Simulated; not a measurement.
# Li2W2, PBE: a self-consistent calculation at fixed positions

Program: an electronic-structure code (development build), plane waves with its own PAW datasets. The cell is a known structure type with other elements put in, at an estimated volume. It was generated, and needn't be a real material.

## Input

Lengths are in Å, energies in eV and positions fractional. Keys for the starting density, mixing and convergence are left out.

```yaml
crystal:
  lattice:
    - [3.446434, 0.0, 0.0]
    - [1.723217, -4.54151, 0.0]
    - [0.0, 0.0, -3.313023]
  atoms:
    - { symbol: Li, position: [0.44, 0.12, 0.75] }
    - { symbol: Li, position: [0.56, 0.88, 0.25] }
    - { symbol: W, position: [0.146, 0.708, 0.75] }
    - { symbol: W, position: [0.854, 0.292, 0.25] }
kpoints:
  mp_grid: { grid: [6, 4, 5], shift: [0.5, 0.5, 0.0] }
magnetization:
  spin_polarized: false
scf:
  occupations: { method: cold, width: 0.0286 }
  lower_state_search: "off"
hamiltonian:
  pseudopotentials: { kind: paw }
  xc: pbe
basis:
  ecutwfc: 420
```

## Result

- Free energy: -21174.4545 eV per cell, -5293.6136 eV per atom (its zero depends on the PAW datasets)
- Energy extrapolated to zero smearing: -21174.4542 eV per cell
- Valence electrons: 34
- k-points at the start of the run: 36
- Spin: not polarised

Electrons near each atom are the smooth valence density's integral over a sphere (radii in Å: Li 1.40, W 1.40). The spheres may overlap, only waves up to 11 Å⁻¹ are summed, and the values aren't ionic charges.

| Atom | Electrons |
|---|---|
| Li 1 | 4.01 |
| Li 2 | 4.01 |
| W 3 | 12.24 |
| W 4 | 12.24 |

Long-wave Fourier components of the smooth valence density, as its integral over the cell times exp(-iG·r), in electrons:

| h k l | d, Å | Re | Im |
|---|---|---|---|
| 0 1 0 | 4.542 | -1.89 | 0.00 |
| 1 0 0 | 3.222 | 5.87 | 0.00 |
| 1 1 0 | 3.222 | 5.87 | 0.00 |
| 0 1 1 | 2.676 | -9.65 | 0.00 |
| 0 1 -1 | 2.676 | 9.65 | 0.00 |
| 1 0 1 | 2.310 | 9.18 | 0.00 |
| 1 0 -1 | 2.310 | -9.18 | 0.00 |
| 1 1 1 | 2.310 | -9.18 | 0.00 |
| 1 1 -1 | 2.310 | 9.18 | 0.00 |
| 1 -1 0 | 2.275 | -10.3 | 0.00 |
| 1 2 0 | 2.275 | -10.3 | 0.00 |
| 0 2 0 | 2.271 | -8.16 | 0.00 |
| 1 -1 1 | 1.875 | 5.17 | 0.00 |
| 1 -1 -1 | 1.875 | -5.17 | 0.00 |

This state isn't known to be the ground state.
